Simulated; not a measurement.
# Os6B12, PBE: a self-consistent calculation at fixed positions

Program: an electronic-structure code (development build), plane waves with its own PAW datasets. The cell is a slab in vacuum. It was generated, and needn't be a real material.

## Input

Lengths are in Å, energies in eV and positions fractional. Keys for the starting density, mixing and convergence are left out.

```yaml
crystal:
  lattice:
    - [2.946681, 0.0, 0.0]
    - [0.011675, 4.72364, 0.0]
    - [0.0, 0.0, 23.320293]
  atoms:
    - { symbol: Os, position: [0.204232, 0.693534, 0.112543] }
    - { symbol: Os, position: [0.25566, 0.742963, 0.304352] }
    - { symbol: Os, position: [0.208987, 0.681556, 0.483564] }
    - { symbol: Os, position: [0.740211, 0.273291, 0.061516] }
    - { symbol: Os, position: [0.740354, 0.251352, 0.24688] }
    - { symbol: Os, position: [0.756855, 0.220303, 0.419059] }
    - { symbol: B, position: [0.313485, 0.975147, 0.025841] }
    - { symbol: B, position: [0.312244, 0.900832, 0.208578] }
    - { symbol: B, position: [0.230575, 0.897063, 0.386913] }
    - { symbol: B, position: [0.215009, 0.542553, 0.020414] }
    - { symbol: B, position: [0.260876, 0.555197, 0.204276] }
    - { symbol: B, position: [0.24189, 0.465774, 0.385316] }
    - { symbol: B, position: [0.719604, 0.419483, 0.158401] }
    - { symbol: B, position: [0.77685, 0.398775, 0.338316] }
    - { symbol: B, position: [0.811046, 0.403993, 0.520006] }
    - { symbol: B, position: [0.82249, 0.029802, 0.163383] }
    - { symbol: B, position: [0.798817, 0.956416, 0.33802] }
    - { symbol: B, position: [0.858548, 0.006515, 0.508125] }
kpoints:
  mp_grid: { grid: [6, 4, 1], shift: [0.5, 0.0, 0.0] }
magnetization:
  spin_polarized: false
scf:
  occupations: { method: fermi_dirac }
  lower_state_search: "off"
hamiltonian:
  pseudopotentials: { kind: paw }
  xc: pbe
basis:
  ecutwfc: 420
```

## Result

- Free energy: -70170.5215 eV per cell, -3898.3623 eV per atom (its zero depends on the PAW datasets)
- Energy extrapolated to zero smearing: -70170.3954 eV per cell
- Valence electrons: 132
- k-points at the start of the run: 12
- Spin: not polarised

Electrons near each atom are the smooth valence density's integral over a sphere (radii in Å: Os 1.40, B 1.15). The spheres may overlap, only waves up to 11 Å⁻¹ are summed, and the values aren't ionic charges.

| Atom | Electrons |
|---|---|
| Os 1 | 15.07 |
| Os 2 | 15.56 |
| Os 3 | 15.16 |
| Os 4 | 15.10 |
| Os 5 | 15.07 |
| Os 6 | 15.48 |
| B 7 | 2.63 |
| B 8 | 3.19 |
| B 9 | 3.28 |
| B 10 | 2.74 |
| B 11 | 3.31 |
| B 12 | 3.47 |
| B 13 | 3.23 |
| B 14 | 3.28 |
| B 15 | 2.86 |
| B 16 | 2.98 |
| B 17 | 3.75 |
| B 18 | 2.92 |

Long-wave Fourier components of the smooth valence density, as the integral over the cell of the density times exp(-iG·r), in electrons:

| h k l | d, Å | Re | Im |
|---|---|---|---|
| 0 0 1 | 23.320 | -10.7 | -76.2 |
| 0 0 2 | 11.660 | 11.2 | -0.57 |
| 0 0 3 | 7.773 | -5.97 | -25.3 |
| 0 0 4 | 5.830 | 10.2 | -11.1 |
| 0 1 0 | 4.724 | -9.40 | -1.29 |
| 0 0 5 | 4.664 | -20.1 | -22.6 |
| 0 1 1 | 4.630 | -3.64 | -2.50 |
| 0 1 -1 | 4.630 | -0.33 | -9.19 |
| 0 1 2 | 4.378 | -2.89 | 5.41 |
| 0 1 -2 | 4.378 | -7.01 | -6.57 |
| 0 1 3 | 4.037 | 1.23 | -3.75 |
| 0 1 -3 | 4.037 | 9.13 | -11.4 |
| 0 0 6 | 3.887 | -9.14 | 6.23 |
| 0 1 4 | 3.670 | 7.00 | -0.83 |

This state isn't known to be the ground state.
